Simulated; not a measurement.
# CuPrO2, LDA: a self-consistent calculation at fixed positions

Program: an electronic-structure code (development build), plane waves with its own PAW datasets. The cell matches entry 9008170 of the Crystallography Open Database, at 0.995 times its volume per atom.

## Input

Lengths are in Å, energies in eV and positions fractional. Keys for the starting density, mixing and convergence are left out.

```yaml
crystal:
  lattice:
    - [1.87165772, 1.08060034, 5.68651541]
    - [-1.87165772, 1.08060034, 5.68651541]
    - [0.0, -2.16120068, 5.68651541]
  atoms:
    - { symbol: Cu, position: [0.0, 0.0, 0.0] }
    - { symbol: Pr, position: [0.5, 0.5, 0.5] }
    - { symbol: O, position: [0.108, 0.108, 0.108] }
    - { symbol: O, position: [0.892, 0.892, 0.892] }
kpoints:
  mp_grid: { grid: [6, 6, 6], shift: [0.5, 0.5, 0.5] }
magnetization:
  spin_polarized: false
scf:
  occupations: { method: fermi_dirac }
  lower_state_search: "off"
hamiltonian:
  pseudopotentials: { kind: paw }
  xc: lda
basis:
  ecutwfc: 420
```

## Result

- Free energy: -14421.6762 eV per cell, -3605.4190 eV per atom (its zero depends on the PAW datasets)
- Energy extrapolated to zero smearing: -14421.4507 eV per cell
- Valence electrons: 44
- k-points at the start of the run: 28
- Spin: not polarised

Electrons near each atom are the smooth valence density's integral over a sphere (radii in Å: Cu 1.40, Pr 1.40, O 0.95). The spheres may overlap, only waves up to 11 Å⁻¹ are summed, and the values aren't ionic charges.

| Atom | Electrons |
|---|---|
| Cu 1 | 18.96 |
| Pr 2 | 10.48 |
| O 3 | 5.66 |
| O 4 | 5.66 |

Long-wave Fourier components of the smooth valence density, as its integral over the cell times exp(-iG·r), in electrons:

| h k l | d, Å | Re | Im |
|---|---|---|---|
| 1 1 1 | 5.686 | 2.50 | 0.00 |
| 0 1 0 | 3.185 | 16.1 | 0.00 |
| 1 0 0 | 3.185 | 16.1 | 0.00 |
| 0 0 1 | 3.185 | 16.1 | 0.00 |
| 0 1 1 | 3.030 | 22.2 | 0.00 |
| 1 0 1 | 3.030 | 22.2 | 0.00 |
| 1 1 0 | 3.030 | 22.2 | 0.00 |
| 2 2 2 | 2.843 | 14.4 | 0.00 |
| 1 1 2 | 2.581 | 10.6 | 0.00 |
| 1 2 1 | 2.581 | 10.6 | 0.00 |
| 2 1 1 | 2.581 | 10.6 | 0.00 |
| 1 2 2 | 2.350 | 1.91 | 0.00 |
| 2 1 2 | 2.350 | 1.91 | 0.00 |
| 2 2 1 | 2.350 | 1.91 | 0.00 |

This state isn't known to be the ground state.
